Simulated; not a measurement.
# TiO3La, PBE +U: a self-consistent calculation at fixed positions

Program: an electronic-structure code (development build), plane waves with its own PAW datasets. The cell is a known structure type with other elements put in, at an estimated volume. It was generated, and needn't be a real material.

## Input

Lengths are in Å, energies in eV and positions fractional. Keys for the starting density, mixing and convergence are left out.

```yaml
crystal:
  lattice:
    - [4.0578197, 0.0, 0.0]
    - [0.0, 4.0578197, 0.0]
    - [0.0, 0.0, 4.0578197]
  symmetry: { detect: false, time_reversal: true }
  atoms:
    - { symbol: Ti, position: [0.0, 0.0, 0.0], spin: 1.0 }
    - { symbol: O, position: [0.5, 0.0, 0.0] }
    - { symbol: O, position: [0.0, 0.5, 0.0] }
    - { symbol: O, position: [0.0, 0.0, 0.5] }
    - { symbol: La, position: [0.5, 0.5, 0.5] }
kpoints:
  mp_grid: { grid: [5, 5, 5], shift: [0.0, 0.0, 0.0] }
magnetization:
  spin_polarized: true
scf:
  occupations: { method: fermi_dirac, width: 0.0207 }
hamiltonian:
  pseudopotentials: { kind: paw }
  xc: pbe
  hubbard:
    projectors: all-electron-ortho-atomic
    sites: [{ species: Ti, l: d, u_eff: 1.92 }]
basis:
  ecutwfc: 420
```

## Result

- Free energy: -10458.5774 eV per cell, -2091.7155 eV per atom (its zero depends on the PAW datasets)
- Energy extrapolated to zero smearing: -10458.5759 eV per cell
- Valence electrons: 41
- k-points at the start of the run: 63
- Spin: collinear
- Total spin moment of the cell: about -1.0 μB

Electrons near each atom are the smooth valence density's integral over a sphere (radii in Å: Ti 1.40, O 0.95, La 1.40). The spheres may overlap, only waves up to 11 Å⁻¹ are summed, and the values aren't ionic charges. The spin moments are the program's own, from other spheres that don't overlap.

| Atom | Electrons | Spin moment, μB |
|---|---|---|
| Ti 1 | 11.60 | -0.56 |
| O 2 | 5.69 | 0.03 |
| O 3 | 5.69 | 0.03 |
| O 4 | 5.69 | 0.03 |
| La 5 | 8.06 | -0.14 |

Eigenvalues of the Hubbard occupation matrices (spin up; spin down):

- Ti 1 3d: 0.11 0.11 0.11 0.23 0.23; 0.24 0.24 0.38 0.38 0.38

Long-wave Fourier components of the smooth valence density, as the integral over the cell of the density times exp(-iG·r), in electrons:

| h k l | d, Å | Re | Im |
|---|---|---|---|
| 0 0 1 | 4.058 | 8.01 | 0.00 |
| 0 1 0 | 4.058 | 8.01 | 0.00 |
| 1 0 0 | 4.058 | 8.01 | 0.00 |
| 0 1 1 | 2.869 | 6.28 | 0.00 |
| 0 1 -1 | 2.869 | 6.28 | 0.00 |
| 1 0 1 | 2.869 | 6.28 | 0.00 |
| 1 0 -1 | 2.869 | 6.28 | 0.00 |
| 1 1 0 | 2.869 | 6.28 | 0.00 |
| 1 -1 0 | 2.869 | 6.28 | 0.00 |
| 1 1 1 | 2.343 | -7.67 | 0.00 |
| 1 1 -1 | 2.343 | -7.67 | 0.00 |
| 1 -1 1 | 2.343 | -7.67 | 0.00 |
| 1 -1 -1 | 2.343 | -7.67 | 0.00 |
| 0 0 2 | 2.029 | 15.6 | 0.00 |

This state isn't known to be the ground state.
